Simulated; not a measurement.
# TiCs2Cl6, r2SCAN: a self-consistent calculation at fixed positions

Program: an electronic-structure code (development build), plane waves with its own PAW datasets. The cell is strained, with displaced atoms. It was generated, and needn't be a real material.

## Input

Lengths are in Å, energies in eV and positions fractional. Keys for the starting density, mixing and convergence are left out.

```yaml
crystal:
  lattice:
    - [-0.036244, 5.335469, 5.095379]
    - [5.027295, 0.081576, 4.97756]
    - [5.022345, 5.2127, 0.086525]
  atoms:
    - { symbol: Ti, position: [0.020015, 0.023433, 0.974237] }
    - { symbol: Cs, position: [0.222733, 0.242506, 0.251177] }
    - { symbol: Cs, position: [0.761594, 0.770071, 0.723927] }
    - { symbol: Cl, position: [0.829166, 0.231378, 0.189988] }
    - { symbol: Cl, position: [0.221389, 0.741604, 0.243413] }
    - { symbol: Cl, position: [0.218052, 0.834803, 0.726178] }
    - { symbol: Cl, position: [0.764142, 0.21955, 0.793456] }
    - { symbol: Cl, position: [0.260458, 0.229305, 0.770586] }
    - { symbol: Cl, position: [0.763894, 0.786932, 0.216364] }
kpoints:
  mp_grid: { grid: [3, 3, 3], shift: [0.0, 0.5, 0.5] }
magnetization:
  spin_polarized: false
scf:
  occupations: { method: fermi_dirac }
  lower_state_search: "off"
hamiltonian:
  pseudopotentials: { kind: paw }
  xc: r2scan
basis:
  ecutwfc: 500
```

## Result

- Free energy: -20395.7857 eV per cell, -2266.1984 eV per atom (its zero depends on the PAW datasets)
- Energy extrapolated to zero smearing: -20395.7857 eV per cell
- Valence electrons: 72
- k-points at the start of the run: 14
- Spin: not polarised

Electrons near each atom are the smooth valence density's integral over a sphere (radii in Å: Ti 1.40, Cs 1.40, Cl 1.28). The spheres may overlap, only waves up to 11 Å⁻¹ are summed, and the values aren't ionic charges.

| Atom | Electrons |
|---|---|
| Ti 1 | 11.31 |
| Cs 2 | 6.70 |
| Cs 3 | 6.69 |
| Cl 4 | 6.35 |
| Cl 5 | 6.23 |
| Cl 6 | 6.31 |
| Cl 7 | 6.27 |
| Cl 8 | 6.29 |
| Cl 9 | 6.24 |

Long-wave Fourier components of the smooth valence density, as the integral over the cell of the density times exp(-iG·r), in electrons:

| h k l | d, Å | Re | Im |
|---|---|---|---|
| 1 0 0 | 5.979 | 17.3 | -1.71 |
| 1 1 1 | 5.922 | 12.4 | -1.16 |
| 0 1 0 | 5.798 | 17.6 | -2.16 |
| 0 0 1 | 5.792 | 13.9 | 1.63 |
| 1 0 1 | 5.230 | 8.99 | 0.45 |
| 0 1 1 | 5.043 | 10.1 | -0.91 |
| 1 1 0 | 4.990 | 8.22 | -3.30 |
| 2 1 1 | 3.685 | 7.17 | -2.21 |
| 1 -1 0 | 3.644 | 9.60 | 0.95 |
| 1 1 2 | 3.616 | 8.19 | 0.43 |
| 1 0 -1 | 3.558 | 8.54 | 2.95 |
| 0 1 -1 | 3.541 | 6.65 | -8.43 |
| 1 2 1 | 3.536 | 8.01 | 3.24 |
| 2 0 1 | 3.174 | 6.26 | -0.79 |

This state isn't known to be the ground state.
